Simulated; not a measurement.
# Sb3Au3Tl3, PBE: a self-consistent calculation at fixed positions

Program: an electronic-structure code (development build), plane waves with its own PAW datasets. The cell is a known structure type with other elements put in, then strained and with its atoms displaced. It was generated, and needn't be a real material.

## Input

Lengths are in Å, energies in eV and positions fractional. Keys for the starting density, mixing and convergence are left out.

```yaml
crystal:
  lattice:
    - [3.788395, 6.576405, 0.052381]
    - [-3.795968, 6.580778, 0.015755]
    - [0.019375, 0.02081, 4.050491]
  atoms:
    - { symbol: Sb, position: [0.750091, 0.227056, 0.453772] }
    - { symbol: Sb, position: [0.283464, 0.991699, 0.525123] }
    - { symbol: Sb, position: [0.996219, 0.729073, 0.532497] }
    - { symbol: Au, position: [0.028534, 0.009039, 0.011625] }
    - { symbol: Tl, position: [0.405192, 0.595898, 0.027895] }
    - { symbol: Tl, position: [0.602981, 0.986583, 0.017678] }
    - { symbol: Tl, position: [0.992854, 0.426307, 0.041078] }
    - { symbol: Au, position: [0.665401, 0.65102, 0.51037] }
    - { symbol: Au, position: [0.333184, 0.337509, 0.560583] }
kpoints:
  mp_grid: { grid: [3, 3, 5], shift: [0.0, 0.0, 0.0] }
magnetization:
  spin_polarized: false
scf:
  occupations: { method: fermi_dirac }
  lower_state_search: "off"
hamiltonian:
  pseudopotentials: { kind: paw }
  xc: pbe
basis:
  ecutwfc: 420
```

## Result

- Free energy: -93233.0377 eV per cell, -10359.2264 eV per atom (its zero depends on the PAW datasets)
- Energy extrapolated to zero smearing: -93232.9896 eV per cell
- Valence electrons: 141
- k-points at the start of the run: 23
- Spin: not polarised

Electrons near each atom are the smooth valence density's integral over a sphere (radii in Å: Sb 1.40, Au 1.40, Tl 1.40). The spheres may overlap, only waves up to 11 Å⁻¹ are summed, and the values aren't ionic charges.

| Atom | Electrons |
|---|---|
| Sb 1 | 13.11 |
| Sb 2 | 13.14 |
| Sb 3 | 13.08 |
| Au 4 | 18.00 |
| Tl 5 | 11.32 |
| Tl 6 | 11.32 |
| Tl 7 | 11.34 |
| Au 8 | 17.91 |
| Au 9 | 17.88 |

Long-wave Fourier components of the smooth valence density, as its integral over the cell times exp(-iG·r), in electrons:

| h k l | d, Å | Re | Im |
|---|---|---|---|
| 1 1 0 | 6.578 | 2.37 | -2.26 |
| 0 1 0 | 6.574 | 3.36 | 1.33 |
| 1 0 0 | 6.567 | 3.00 | -1.55 |
| 0 0 1 | 4.050 | -18.9 | 1.22 |
| 1 2 0 | 3.799 | 22.8 | -9.43 |
| 2 1 0 | 3.795 | 15.9 | 2.85 |
| 1 -1 0 | 3.792 | 16.3 | -4.43 |
| 1 0 1 | 3.468 | 20.3 | -4.82 |
| 1 1 1 | 3.465 | 7.67 | -8.45 |
| 0 1 -1 | 3.453 | 13.2 | 0.99 |
| 0 1 1 | 3.443 | 10.3 | -1.12 |
| 1 1 -1 | 3.433 | 16.1 | 3.15 |
| 1 0 -1 | 3.427 | 5.41 | -0.20 |
| 2 2 0 | 3.289 | 1.73 | -4.76 |

This state isn't known to be the ground state.
